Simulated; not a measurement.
# PrBr, r2SCAN: a self-consistent calculation at fixed positions

Program: an electronic-structure code (development build), plane waves with its own PAW datasets. The cell is a known structure type with other elements put in, then strained and with its atoms displaced. It was generated, and needn't be a real material.

## Input

Lengths are in Å, energies in eV and positions fractional. Keys for the starting density, mixing and convergence are left out.

```yaml
crystal:
  lattice:
    - [-0.00147, 3.132836, 3.133432]
    - [3.134731, -0.002676, 3.134638]
    - [3.131948, 3.131259, 0.000107]
  atoms:
    - { symbol: Pr, position: [0.922129, 0.93142, 0.096561] }
    - { symbol: Br, position: [0.456418, 0.504888, 0.519953] }
kpoints:
  mp_grid: { grid: [5, 5, 5], shift: [0.0, 0.0, 0.0] }
magnetization:
  spin_polarized: false
scf:
  occupations: { method: fermi_dirac }
  lower_state_search: standard
hamiltonian:
  pseudopotentials: { kind: paw }
  xc: r2scan
basis:
  ecutwfc: 500
```

## Result

- Free energy: -9742.5249 eV per cell, -4871.2625 eV per atom (its zero depends on the PAW datasets)
- Energy extrapolated to zero smearing: -9742.3542 eV per cell
- Valence electrons: 20
- k-points at the start of the run: 63
- Spin: not polarised

Electrons near each atom are the smooth valence density's integral over a sphere (radii in Å: Pr 1.40, Br 1.40). The spheres may overlap, only waves up to 11 Å⁻¹ are summed, and the values aren't ionic charges.

| Atom | Electrons |
|---|---|
| Pr 1 | 10.47 |
| Br 2 | 6.21 |

Long-wave Fourier components of the smooth valence density, as its integral over the cell times exp(-iG·r), in electrons:

| h k l | d, Å | Re | Im |
|---|---|---|---|
| 0 1 0 | 3.621 | 2.62 | 3.12 |
| 1 0 0 | 3.619 | 2.59 | 2.33 |
| 1 1 1 | 3.617 | 2.97 | 1.76 |
| 0 0 1 | 3.617 | 2.02 | -3.60 |
| 0 1 1 | 3.134 | 8.87 | -1.52 |
| 1 1 0 | 3.134 | 6.52 | 5.48 |
| 1 0 1 | 3.133 | 8.92 | -0.25 |
| 1 -1 0 | 2.217 | 4.55 | 0.58 |
| 1 2 1 | 2.217 | 3.70 | 2.35 |
| 0 1 -1 | 2.216 | 2.95 | 2.96 |
| 1 0 -1 | 2.216 | 2.68 | 3.43 |
| 2 1 1 | 2.216 | 3.45 | 2.84 |
| 1 1 2 | 2.214 | 4.46 | -0.97 |
| 0 2 1 | 1.891 | 1.55 | 0.67 |

This state isn't known to be the ground state.
